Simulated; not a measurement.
# Hg2Se2, LDA with spin-orbit coupling: a self-consistent calculation at fixed positions

Program: an electronic-structure code (development build), plane waves with its own PAW datasets. The cell is a known structure type with other elements put in, at an estimated volume. It was generated, and needn't be a real material.

## Input

Lengths are in Å, energies in eV and positions fractional. Keys for the starting density, mixing and convergence are left out.

```yaml
crystal:
  lattice:
    - [4.172892, 0.0, 0.0]
    - [0.0, 4.172892, 0.0]
    - [0.0, 0.0, 6.115808]
  atoms:
    - { symbol: Hg, position: [0.0, 0.0, 0.0] }
    - { symbol: Hg, position: [0.5, 0.5, 0.0] }
    - { symbol: Se, position: [0.0, 0.5, 0.26] }
    - { symbol: Se, position: [0.5, 0.0, 0.74] }
kpoints:
  mp_grid: { grid: [4, 4, 3], shift: [0.0, 0.0, 0.0] }
magnetization:
  noncollinear: true
  spin_orbit: true
scf:
  occupations: { method: fermi_dirac, width: 0.0372 }
hamiltonian:
  pseudopotentials: { kind: paw_fr }
  xc: lda
basis:
  ecutwfc: 420
```

## Result

- Free energy: -37889.2855 eV per cell, -9472.3214 eV per atom (its zero depends on the PAW datasets)
- Energy extrapolated to zero smearing: -37889.2842 eV per cell
- Valence electrons: 72
- k-points at the start of the run: 12
- Spin: spinor wavefunctions, with every site's spin moment under 0.01 μB

Electrons near each atom are the smooth valence density's integral over a sphere (radii in Å: Hg 1.40, Se 1.40). The spheres may overlap, only waves up to 11 Å⁻¹ are summed, and the values aren't ionic charges.

| Atom | Electrons |
|---|---|
| Hg 1 | 18.81 |
| Hg 2 | 18.81 |
| Se 3 | 15.05 |
| Se 4 | 15.05 |

Long-wave Fourier components of the smooth valence density, as its integral over the cell times exp(-iG·r), in electrons:

| h k l | d, Å | Re | Im |
|---|---|---|---|
| 0 0 1 | 6.116 | 33.3 | 0.00 |
| 0 1 1 | 3.447 | 0.00 | 23.5 |
| 0 1 -1 | 3.447 | 0.00 | -23.5 |
| 1 0 1 | 3.447 | 0.00 | -23.5 |
| 1 0 -1 | 3.447 | 0.00 | 23.5 |
| 0 0 2 | 3.058 | 3.50 | 0.00 |
| 1 1 0 | 2.951 | 3.09 | 0.00 |
| 1 -1 0 | 2.951 | 3.09 | 0.00 |
| 1 1 1 | 2.658 | 23.5 | 0.00 |
| 1 1 -1 | 2.658 | 23.5 | 0.00 |
| 1 -1 1 | 2.658 | 23.5 | 0.00 |
| 1 -1 -1 | 2.658 | 23.5 | 0.00 |
| 0 1 2 | 2.466 | 0.00 | -2.29 |
| 0 1 -2 | 2.466 | 0.00 | 2.29 |

This state isn't known to be the ground state.
